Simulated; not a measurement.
# Ti2O2Cl2, CAM-B3LYP: a self-consistent calculation at fixed positions

Program: an electronic-structure code (development build), plane waves with its own PAW datasets. The cell is a known structure type with other elements put in, at an estimated volume. It was generated, and needn't be a real material.

## Input

Lengths are in Å, energies in eV and positions fractional. Keys for the starting density, mixing and convergence are left out.

```yaml
crystal:
  lattice:
    - [3.81790938, 0.0, 0.0]
    - [0.0, 8.09396904, 0.0]
    - [0.0, 0.0, 3.35976109]
  atoms:
    - { symbol: Ti, position: [0.0, 0.097, 0.5], spin: 1.0 }
    - { symbol: Ti, position: [0.5, 0.903, 0.0], spin: -1.0 }
    - { symbol: O, position: [0.0, 0.917, 0.0], spin: 0.0 }
    - { symbol: O, position: [0.5, 0.083, 0.5], spin: 0.0 }
    - { symbol: Cl, position: [0.0, 0.305, 0.0], spin: 0.0 }
    - { symbol: Cl, position: [0.5, 0.695, 0.5], spin: 0.0 }
kpoints:
  mp_grid: { grid: [5, 3, 5], shift: [0, 0, 0] }
magnetization:
  spin_polarized: true
scf:
  occupations: { method: gaussian, width: 0.0271 }
hamiltonian:
  pseudopotentials: { kind: paw }
  xc: cam_b3lyp
basis:
  ecutwfc: 420
```

## Result

- Free energy: -8328.7388 eV per cell, -1388.1231 eV per atom (its zero depends on the PAW datasets)
- Energy extrapolated to zero smearing: -8328.7388 eV per cell
- Valence electrons: 50
- k-points at the start of the run: 18
- Spin: collinear
- Total spin moment of the cell: about 0.0 μB

Electrons near each atom are the smooth valence density's integral over a sphere (radii in Å: Ti 1.40, O 0.95, Cl 1.28). The spheres may overlap, only waves up to 11 Å⁻¹ are summed, and the values aren't ionic charges. The spin moments are the program's own, from other spheres that don't overlap.

| Atom | Electrons | Spin moment, μB |
|---|---|---|
| Ti 1 | 11.47 | 0.67 |
| Ti 2 | 11.47 | -0.67 |
| O 3 | 5.84 | 0.04 |
| O 4 | 5.84 | -0.04 |
| Cl 5 | 6.31 | 0.01 |
| Cl 6 | 6.31 | -0.01 |

Long-wave Fourier components of the smooth valence density, as its integral over the cell times exp(-iG·r), in electrons:

| h k l | d, Å | Re | Im |
|---|---|---|---|
| 0 1 0 | 8.094 | 23.5 | 0.00 |
| 0 2 0 | 4.047 | 3.66 | 0.00 |
| 1 1 0 | 3.453 | 0.00 | -12.1 |
| 1 -1 0 | 3.453 | 0.00 | 12.1 |
| 0 1 1 | 3.103 | 0.00 | 6.01 |
| 0 1 -1 | 3.103 | 0.00 | 6.01 |
| 1 2 0 | 2.777 | 0.00 | -1.53 |
| 1 -2 0 | 2.777 | 0.00 | 1.53 |
| 0 3 0 | 2.698 | 1.74 | 0.00 |
| 0 2 1 | 2.585 | 0.00 | 22.3 |
| 0 2 -1 | 2.585 | 0.00 | 22.3 |
| 1 0 1 | 2.522 | 0.74 | 0.00 |
| 1 0 -1 | 2.522 | 0.74 | 0.00 |
| 1 1 1 | 2.408 | -4.70 | 0.00 |

This state isn't known to be the ground state. A hybrid can settle in a wrong state on a partly filled d or f shell, so these values are doubtful.
